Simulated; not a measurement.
# Os2Ga4, PBE0: a self-consistent calculation at fixed positions

Program: an electronic-structure code (development build), plane waves with its own PAW datasets. The cell is strained, with displaced atoms. It was generated, and needn't be a real material.

## Input

Lengths are in Å, energies in eV and positions fractional. Keys for the starting density, mixing and convergence are left out.

```yaml
crystal:
  lattice:
    - [-0.004246, 4.847756, 0.001896]
    - [-0.002754, -2.422129, 4.465772]
    - [4.205792, 2.420187, -0.003647]
  atoms:
    - { symbol: Os, position: [0.988931, 0.983527, 0.000343] }
    - { symbol: Os, position: [0.259864, 0.492193, 0.514878] }
    - { symbol: Ga, position: [0.680662, 0.987102, 0.668435] }
    - { symbol: Ga, position: [0.372722, 0.043103, 0.30897] }
    - { symbol: Ga, position: [0.588765, 0.501961, 0.829764] }
    - { symbol: Ga, position: [0.900119, 0.478007, 0.163694] }
kpoints:
  mp_grid: { grid: [3, 2, 3], shift: [0, 0, 0] }
magnetization:
  spin_polarized: false
scf:
  occupations: { method: fermi_dirac }
hamiltonian:
  pseudopotentials: { kind: paw }
  xc: pbe0
basis:
  ecutwfc: 420
```

## Result

The hybrid ran on the mesh above. Its free energy and density were then corrected to a 5×4×4 mesh, by adding the change that a PBE run showed between the two meshes.

- Free energy: -37901.2913 eV per cell, -6316.8819 eV per atom (its zero depends on the PAW datasets)
- Valence electrons: 84
- k-points at the start of the run: 10
- Spin: not polarised

Electrons near each atom are the smooth valence density's integral over a sphere (radii in Å: Os 1.40, Ga 1.40). The spheres may overlap, only waves up to 11 Å⁻¹ are summed, and the values aren't ionic charges.

| Atom | Electrons |
|---|---|
| Os 1 | 14.83 |
| Os 2 | 14.84 |
| Ga 3 | 12.29 |
| Ga 4 | 12.31 |
| Ga 5 | 12.28 |
| Ga 6 | 12.30 |

Long-wave Fourier components of the smooth valence density, as its integral over the cell times exp(-iG·r), in electrons:

| h k l | d, Å | Re | Im |
|---|---|---|---|
| 0 1 0 | 4.467 | -0.38 | -2.68 |
| 0 0 1 | 4.208 | 1.57 | 0.67 |
| 1 0 0 | 3.806 | -1.34 | 2.93 |
| 1 -1 0 | 3.801 | 3.73 | 1.29 |
| 1 -1 1 | 3.800 | -4.19 | -0.98 |
| 1 0 1 | 3.798 | 3.22 | 3.82 |
| 0 1 -1 | 3.066 | 5.87 | 2.82 |
| 0 1 1 | 3.059 | -2.38 | -0.06 |
| 1 1 0 | 2.432 | -2.91 | 1.30 |
| 1 -2 1 | 2.429 | -4.16 | -4.45 |
| 1 1 1 | 2.428 | 0.08 | 1.17 |
| 1 -2 0 | 2.428 | 2.43 | -1.13 |
| 2 -1 1 | 2.424 | -0.02 | -1.02 |
| 1 0 -1 | 2.346 | 21.2 | 19.0 |

This state isn't known to be the ground state.
